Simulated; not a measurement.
# BiNaF6, a composed functional: a self-consistent calculation at fixed positions

Program: an electronic-structure code (development build), plane waves with its own PAW datasets. The cell is strained, with displaced atoms. It was generated, and needn't be a real material.

## Input

Lengths are in Å, energies in eV and positions fractional. Keys for the starting density, mixing and convergence are left out.

```yaml
crystal:
  lattice:
    - [5.541743, -0.058371, 0.03443]
    - [-2.821422, 4.755245, 0.061018]
    - [0.06552, -3.067218, 5.016379]
  atoms:
    - { symbol: Bi, position: [0.004557, 0.00787, 0.008225] }
    - { symbol: Na, position: [0.485303, 0.006565, 0.498806] }
    - { symbol: F, position: [0.391743, 0.21389, 0.243296] }
    - { symbol: F, position: [0.019812, 0.423259, 0.237637] }
    - { symbol: F, position: [0.812587, 0.835576, 0.240274] }
    - { symbol: F, position: [0.592511, 0.786907, 0.770417] }
    - { symbol: F, position: [0.968532, 0.575142, 0.76815] }
    - { symbol: F, position: [0.188307, 0.153465, 0.760361] }
kpoints:
  mp_grid: { grid: [4, 5, 4], shift: [0.5, 0.0, 0.0] }
magnetization:
  spin_polarized: false
scf:
  occupations: { method: fermi_dirac }
  lower_state_search: "off"
hamiltonian:
  pseudopotentials: { kind: paw }
  xc: { exchange: rpw86, correlation: none }
basis:
  ecutwfc: 420
```

## Result

- Free energy: -18668.4305 eV per cell, -2333.5538 eV per atom (its zero depends on the PAW datasets)
- Energy extrapolated to zero smearing: -18668.4305 eV per cell
- Valence electrons: 66
- k-points at the start of the run: 40
- Spin: not polarised

Electrons near each atom are the smooth valence density's integral over a sphere (radii in Å: Bi 1.40, Na 1.40, F 0.96). The spheres may overlap, only waves up to 11 Å⁻¹ are summed, and the values aren't ionic charges.

| Atom | Electrons |
|---|---|
| Bi 1 | 13.12 |
| Na 2 | 8.16 |
| F 3 | 6.67 |
| F 4 | 6.65 |
| F 5 | 6.67 |
| F 6 | 6.63 |
| F 7 | 6.64 |
| F 8 | 6.68 |

Long-wave Fourier components of the smooth valence density, as the integral over the cell of the density times exp(-iG·r), in electrons:

| h k l | d, Å | Re | Im |
|---|---|---|---|
| 0 0 1 | 5.066 | 6.51 | -0.67 |
| 1 -1 0 | 4.606 | 10.3 | -1.31 |
| 1 0 0 | 4.557 | 10.1 | -1.03 |
| 0 1 -1 | 4.469 | 9.95 | 0.65 |
| 0 1 0 | 4.073 | 15.5 | -0.60 |
| 1 -1 1 | 4.063 | 15.4 | 0.60 |
| 1 0 -1 | 3.969 | 15.3 | 1.62 |
| 1 0 1 | 3.004 | 16.7 | -0.06 |
| 1 -1 -1 | 2.993 | 15.9 | 2.06 |
| 0 1 -2 | 2.914 | 16.8 | 0.15 |
| 2 -1 0 | 2.770 | -0.63 | -0.10 |
| 1 -2 1 | 2.763 | 0.08 | 1.77 |
| 1 1 -1 | 2.713 | -0.56 | -0.72 |
| 0 1 1 | 2.596 | -5.94 | 0.32 |

This state isn't known to be the ground state.
